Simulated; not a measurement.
# Cu2F2, PBE +U with spin-orbit coupling: a self-consistent calculation at fixed positions

Program: an electronic-structure code (development build), plane waves with its own PAW datasets. The cell matches entry 9008843 of the Crystallography Open Database, at 1.004 times its volume per atom.

## Input

Lengths are in Å, energies in eV and positions fractional. Keys for the starting density, mixing and convergence are left out.

```yaml
crystal:
  lattice:
    - [0.0, 2.13002665, 2.13002665]
    - [2.13002665, 0.0, 2.13002665]
    - [4.2600533, 4.2600533, 0.0]
  atoms:
    - { symbol: Cu, position: [0.0, 0.0, 0.0], spin: 1, spin_axis: [0.70711, 0.70711, 0.0] }
    - { symbol: Cu, position: [0.0, 0.0, 0.5], spin: 1, spin_axis: [0.70711, 0.70711, 0.0] }
    - { symbol: F, position: [0.25, 0.25, 0.125] }
    - { symbol: F, position: [0.25, 0.25, 0.625] }
kpoints:
  mp_grid: { grid: [7, 7, 4], shift: [0.0, 0.0, 0.0] }
magnetization:
  noncollinear: true
  spin_orbit: true
scf:
  occupations: { method: fermi_dirac, width: 0.1323 }
hamiltonian:
  pseudopotentials: { kind: paw_fr }
  xc: pbe
  hubbard:
    projectors: all-electron-ortho-atomic
    sites: [{ species: Cu, l: d, u_eff: 5.92 }]
basis:
  ecutwfc: 420
```

## Result

- Free energy: -14861.8667 eV per cell, -3715.4667 eV per atom (its zero depends on the PAW datasets)
- Energy extrapolated to zero smearing: -14861.8580 eV per cell
- Valence electrons: 52
- k-points at the start of the run: 105
- Spin: spinor wavefunctions, with every site's spin moment under 0.01 μB

Electrons near each atom are the smooth valence density's integral over a sphere (radii in Å: Cu 1.40, F 0.96). The spheres may overlap, only waves up to 11 Å⁻¹ are summed, and the values aren't ionic charges.

| Atom | Electrons |
|---|---|
| Cu 1 | 19.75 |
| Cu 2 | 19.75 |
| F 3 | 6.85 |
| F 4 | 6.85 |

Eigenvalues of the Hubbard occupation matrices (spin and orbital together):

- Cu 1 3d: 0.98 0.98 0.99 0.99 0.99 0.99 1.00 1.00 1.00 1.00
- Cu 2 3d: 0.98 0.98 0.99 0.99 0.99 0.99 1.00 1.00 1.00 1.00

Long-wave Fourier components of the smooth valence density, as its integral over the cell times exp(-iG·r), in electrons:

| h k l | d, Å | Re | Im |
|---|---|---|---|
| 0 0 2 | 2.459 | 26.6 | -9.56 |
| 0 1 0 | 2.459 | 26.6 | -9.56 |
| 1 0 0 | 2.459 | 26.6 | -9.56 |
| 1 1 2 | 2.459 | 26.6 | 9.56 |
| 0 1 2 | 2.130 | 15.7 | 0.00 |
| 1 0 2 | 2.130 | 15.7 | 0.00 |
| 1 1 0 | 2.130 | 15.7 | 0.00 |
| 0 1 -2 | 1.506 | 23.0 | 0.00 |
| 1 0 -2 | 1.506 | 23.0 | 0.00 |
| 1 1 4 | 1.506 | 23.0 | 0.00 |
| 1 -1 0 | 1.506 | 23.0 | 0.00 |
| 1 2 2 | 1.506 | 23.0 | 0.00 |
| 2 1 2 | 1.506 | 23.0 | 0.00 |
| 0 1 4 | 1.284 | 14.1 | 3.97 |

This state isn't known to be the ground state.
